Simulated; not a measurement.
# Ag2Hg2As2S6, r2SCAN: a self-consistent calculation at fixed positions

Program: an electronic-structure code (development build), plane waves with its own PAW datasets. The cell is strained, with displaced atoms. It was generated, and needn't be a real material.

## Input

Lengths are in Å, energies in eV and positions fractional. Keys for the starting density, mixing and convergence are left out.

```yaml
crystal:
  lattice:
    - [-7.871101, 0.013383, 0.018879]
    - [-1.435109, -5.748412, 3.031992]
    - [-1.454642, 5.766208, 3.056217]
  atoms:
    - { symbol: Ag, position: [0.71341, 0.945957, 0.0392] }
    - { symbol: Ag, position: [0.256043, 0.013033, 0.956486] }
    - { symbol: Hg, position: [0.204356, 0.728551, 0.386647] }
    - { symbol: Hg, position: [0.656457, 0.387175, 0.724203] }
    - { symbol: As, position: [0.7023, 0.656839, 0.341335] }
    - { symbol: As, position: [0.218718, 0.374322, 0.677265] }
    - { symbol: S, position: [0.582279, 0.393175, 0.472399] }
    - { symbol: S, position: [0.117367, 0.45039, 0.398674] }
    - { symbol: S, position: [0.023205, 0.155329, 0.722055] }
    - { symbol: S, position: [0.519095, 0.787877, 0.20895] }
    - { symbol: S, position: [0.570079, 0.00408, 0.731853] }
    - { symbol: S, position: [0.06922, 0.794846, 0.017585] }
kpoints:
  mp_grid: { grid: [3, 4, 4], shift: [0.5, 0.5, 0.5] }
magnetization:
  spin_polarized: false
scf:
  occupations: { method: fermi_dirac }
  lower_state_search: "off"
hamiltonian:
  pseudopotentials: { kind: paw }
  xc: r2scan
basis:
  ecutwfc: 500
```

## Result

- Free energy: -58025.4794 eV per cell, -4835.4566 eV per atom (its zero depends on the PAW datasets)
- Energy extrapolated to zero smearing: -58025.4790 eV per cell
- Valence electrons: 144
- k-points at the start of the run: 24
- Spin: not polarised

Electrons near each atom are the smooth valence density's integral over a sphere (radii in Å: Ag 1.40, Hg 1.40, As 1.40, S 1.32). The spheres may overlap, only waves up to 11 Å⁻¹ are summed, and the values aren't ionic charges.

| Atom | Electrons |
|---|---|
| Ag 1 | 17.99 |
| Ag 2 | 18.03 |
| Hg 3 | 18.83 |
| Hg 4 | 19.02 |
| As 5 | 14.15 |
| As 6 | 13.86 |
| S 7 | 6.10 |
| S 8 | 5.54 |
| S 9 | 5.31 |
| S 10 | 5.53 |
| S 11 | 5.35 |
| S 12 | 5.31 |

Long-wave Fourier components of the smooth valence density, as the integral over the cell of the density times exp(-iG·r), in electrons:

| h k l | d, Å | Re | Im |
|---|---|---|---|
| 1 0 0 | 7.103 | -11.5 | -4.16 |
| 0 1 -1 | 5.757 | 2.24 | 5.14 |
| 1 0 1 | 5.399 | 1.61 | 3.64 |
| 0 0 1 | 5.387 | -0.20 | 7.45 |
| 1 1 0 | 5.376 | 1.65 | -3.26 |
| 0 1 0 | 5.368 | 2.35 | 12.2 |
| 1 -1 1 | 4.475 | 14.8 | 3.92 |
| 1 1 -1 | 4.470 | -14.8 | -8.98 |
| 2 0 1 | 3.682 | -1.72 | 13.2 |
| 2 1 0 | 3.672 | -1.29 | 3.54 |
| 1 0 -1 | 3.669 | -5.10 | 9.03 |
| 1 -1 0 | 3.665 | 0.99 | -6.73 |
| 2 0 0 | 3.551 | -50.2 | -49.0 |
| 1 1 1 | 3.370 | -10.4 | 1.14 |

This state isn't known to be the ground state.
